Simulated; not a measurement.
# C2AlH3, r2SCAN: a self-consistent calculation at fixed positions

Program: an electronic-structure code (development build), plane waves with its own PAW datasets. The system is an isolated atom, molecule or cluster in a periodic box.

## Input

Lengths are in Å, energies in eV and positions fractional. Keys for the starting density, mixing and convergence are left out.

```yaml
crystal:
  lattice:
    - [11.388228, 0.0, 0.0]
    - [0.0, 11.924851, 0.0]
    - [0.0, 0.0, 13.32597]
  atoms:
    - { symbol: C, position: [0.504903893, 0.496268745, 0.461671275] }
    - { symbol: Al, position: [0.558960716, 0.434546427, 0.567492425] }
    - { symbol: C, position: [0.46379969, 0.542243812, 0.37771363] }
    - { symbol: H, position: [0.604614086, 0.377593402, 0.662107541] }
    - { symbol: H, position: [0.395385914, 0.503133771, 0.337892459] }
    - { symbol: H, position: [0.498059508, 0.622406598, 0.353297954] }
kpoints:
  mp_grid: { grid: [1, 1, 1], shift: [0.0, 0.0, 0.0] }
magnetization:
  spin_polarized: false
scf:
  occupations: { method: fermi_dirac, width: 0.0293 }
  lower_state_search: "off"
hamiltonian:
  pseudopotentials: { kind: paw }
  xc: r2scan
basis:
  ecutwfc: 500
```

## Result

- Free energy: -1086.6729 eV per cell, -181.1121 eV per atom (its zero depends on the PAW datasets)
- Energy extrapolated to zero smearing: -1086.6729 eV per cell
- Valence electrons: 14
- k-points at the start of the run: 1
- Spin: not polarised

Electrons near each atom are the smooth valence density's integral over a sphere (radii in Å: C 1.06, Al 1.40, H 0.66). The spheres may overlap, only waves up to 11 Å⁻¹ are summed, and the values aren't ionic charges.

| Atom | Electrons |
|---|---|
| C 1 | 4.22 |
| Al 2 | 2.58 |
| C 3 | 4.58 |
| H 4 | 0.68 |
| H 5 | 0.92 |
| H 6 | 0.88 |

Long-wave Fourier components of the smooth valence density, as its integral over the cell times exp(-iG·r), in electrons:

| h k l | d, Å | Re | Im |
|---|---|---|---|
| 0 0 1 | 13.326 | -10.8 | -3.38 |
| 0 1 0 | 11.925 | -12.4 | -0.08 |
| 1 0 0 | 11.388 | -12.6 | 0.17 |
| 0 1 1 | 8.886 | 11.8 | 3.49 |
| 0 1 -1 | 8.886 | 7.53 | -3.23 |
| 1 0 1 | 8.658 | 7.88 | 3.12 |
| 1 0 -1 | 8.658 | 11.7 | -3.57 |
| 1 1 0 | 8.236 | 12.2 | -0.06 |
| 1 -1 0 | 8.236 | 10.3 | 0.20 |
| 1 1 1 | 7.006 | -9.61 | -2.88 |
| 1 1 -1 | 7.006 | -9.12 | 3.04 |
| 1 -1 1 | 7.006 | -4.75 | -3.48 |
| 1 -1 -1 | 7.006 | -11.7 | 3.65 |
| 0 0 2 | 6.663 | 3.81 | 4.71 |

This state isn't known to be the ground state.
